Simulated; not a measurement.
# ZrFe2AsTl, PBE: a self-consistent calculation at fixed positions

Program: an electronic-structure code (development build), plane waves with its own PAW datasets. The cell is a crystal's, with a point defect. It was generated, and needn't be a real material.

## Input

Lengths are in Å, energies in eV and positions fractional. Keys for the starting density, mixing and convergence are left out.

```yaml
crystal:
  lattice:
    - [-0.033405, 3.851961, 0.0111]
    - [3.837151, -0.033405, 0.035459]
    - [1.846842, 1.892052, -6.008893]
  atoms:
    - { symbol: Zr, position: [0.008131, 0.989576, 0.010134] }
    - { symbol: Fe, position: [0.237609, 0.744311, 0.492009], spin: 4, spin_axis: [0.2237, 0.63656, -0.73807] }
    - { symbol: Fe, position: [0.738984, 0.237077, 0.497254], spin: 4, spin_axis: [-0.29051, 0.21537, 0.93232] }
    - { symbol: As, position: [0.36522, 0.380951, 0.28309] }
    - { symbol: Tl, position: [0.652445, 0.630656, 0.735676] }
kpoints:
  mp_grid: { grid: [5, 5, 3], shift: [0.5, 0.5, 0.5] }
magnetization:
  noncollinear: true
  spin_orbit: false
scf:
  occupations: { method: fermi_dirac }
hamiltonian:
  pseudopotentials: { kind: paw }
  xc: pbe
basis:
  ecutwfc: 420
```

## Result

- Free energy: -29443.1993 eV per cell, -5888.6399 eV per atom (its zero depends on the PAW datasets)
- Energy extrapolated to zero smearing: -29443.0971 eV per cell
- Valence electrons: 72
- k-points at the start of the run: 38
- Spin: spinor wavefunctions
- Total spin moment of the cell: about (-0.4, 3.4, 1.1) μB

Electrons near each atom are the smooth valence density's integral over a sphere (radii in Å: Zr 1.40, Fe 1.40, As 1.40, Tl 1.40). The spheres may overlap, only waves up to 11 Å⁻¹ are summed, and the values aren't ionic charges. The spin moments are the program's own, under a smooth weight round each atom that overlaps its neighbours', so an atom can show some of a neighbour's spin and they needn't add up to the total.

| Atom | Electrons | Spin moment (x, y, z), μB |
|---|---|---|
| Zr 1 | 9.75 | -0.01, 0.06, 0.02 |
| Fe 2 | 16.15 | -0.17, 1.58, 0.51 |
| Fe 3 | 16.09 | -0.18, 1.67, 0.54 |
| As 4 | 14.52 | 0.00, 0.02, 0.01 |
| Tl 5 | 11.82 | 0.00, 0.03, 0.01 |

Long-wave Fourier components of the smooth valence density, as its integral over the cell times exp(-iG·r), in electrons:

| h k l | d, Å | Re | Im |
|---|---|---|---|
| 0 0 1 | 6.031 | -23.2 | -3.81 |
| 0 1 0 | 3.675 | -6.24 | -1.06 |
| 1 0 0 | 3.675 | -5.00 | -2.01 |
| 1 0 1 | 3.663 | -6.50 | 2.80 |
| 0 1 1 | 3.636 | -4.34 | 3.48 |
| 0 0 2 | 3.016 | 12.7 | 3.65 |
| 0 1 -1 | 2.801 | 17.3 | -0.96 |
| 1 0 -1 | 2.790 | 19.4 | -1.47 |
| 1 0 2 | 2.773 | 19.1 | -1.29 |
| 0 1 2 | 2.750 | 18.9 | -1.01 |
| 1 -1 0 | 2.742 | -1.01 | -0.85 |
| 1 1 1 | 2.695 | -0.92 | -6.25 |
| 1 -1 1 | 2.505 | 24.1 | -3.09 |
| 1 -1 -1 | 2.488 | 20.9 | 2.42 |

This state isn't known to be the ground state.
